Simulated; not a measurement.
# PdHgCl6Cs2, PBE: a self-consistent calculation at fixed positions

Program: an electronic-structure code (development build), plane waves with its own PAW datasets. The cell is strained, with displaced atoms. It was generated, and needn't be a real material.

## Input

Lengths are in Å, energies in eV and positions fractional. Keys for the starting density, mixing and convergence are left out.

```yaml
crystal:
  lattice:
    - [-0.018748, 7.373887, -0.01161]
    - [7.362272, -0.018748, -0.014623]
    - [3.682459, 3.686063, -5.445307]
  atoms:
    - { symbol: Pd, position: [0.02201, 0.004248, 0.996079] }
    - { symbol: Hg, position: [0.496408, 0.497685, 0.998517] }
    - { symbol: Cl, position: [0.28581, 0.302345, 0.427988] }
    - { symbol: Cl, position: [0.693981, 0.715937, 0.586572] }
    - { symbol: Cs, position: [0.741128, 0.241293, 0.528094] }
    - { symbol: Cs, position: [0.263434, 0.749693, 0.501147] }
    - { symbol: Cl, position: [0.223305, 0.222208, 0.995361] }
    - { symbol: Cl, position: [0.22488, 0.796457, 0.977637] }
    - { symbol: Cl, position: [0.793642, 0.798428, 0.002529] }
    - { symbol: Cl, position: [0.770836, 0.199185, 0.023071] }
kpoints:
  mp_grid: { grid: [3, 3, 4], shift: [0.0, 0.0, 0.5] }
magnetization:
  spin_polarized: false
scf:
  occupations: { method: fermi_dirac }
  lower_state_search: "off"
hamiltonian:
  pseudopotentials: { kind: paw }
  xc: pbe
basis:
  ecutwfc: 420
```

## Result

- Free energy: -38615.9944 eV per cell, -3861.5994 eV per atom (its zero depends on the PAW datasets)
- Energy extrapolated to zero smearing: -38615.9943 eV per cell
- Valence electrons: 98
- k-points at the start of the run: 18
- Spin: not polarised

Electrons near each atom are the smooth valence density's integral over a sphere (radii in Å: Pd 1.40, Hg 1.40, Cl 1.28, Cs 1.40). The spheres may overlap, only waves up to 11 Å⁻¹ are summed, and the values aren't ionic charges.

| Atom | Electrons |
|---|---|
| Pd 1 | 17.72 |
| Hg 2 | 18.65 |
| Cl 3 | 6.22 |
| Cl 4 | 6.29 |
| Cs 5 | 6.68 |
| Cs 6 | 6.68 |
| Cl 7 | 6.35 |
| Cl 8 | 6.36 |
| Cl 9 | 6.30 |
| Cl 10 | 6.24 |

Long-wave Fourier components of the smooth valence density, as its integral over the cell times exp(-iG·r), in electrons:

| h k l | d, Å | Re | Im |
|---|---|---|---|
| 1 0 1 | 6.110 | 2.01 | -2.44 |
| 0 1 1 | 6.106 | 1.62 | -0.37 |
| 1 0 0 | 6.092 | -1.64 | -2.89 |
| 0 1 0 | 6.083 | 2.07 | -0.63 |
| 0 0 1 | 5.432 | 33.0 | 2.17 |
| 1 -1 0 | 5.223 | 32.2 | 0.42 |
| 1 1 1 | 5.197 | 32.4 | 0.51 |
| 1 -1 -1 | 3.766 | 28.9 | -2.71 |
| 1 1 2 | 3.765 | 29.1 | -0.47 |
| 1 -1 1 | 3.764 | 29.9 | -2.50 |
| 1 1 0 | 3.746 | 29.4 | -0.39 |
| 2 0 1 | 3.687 | 28.2 | -2.22 |
| 0 2 1 | 3.681 | 28.9 | -0.77 |
| 0 1 2 | 3.255 | 5.54 | -0.93 |

This state isn't known to be the ground state.
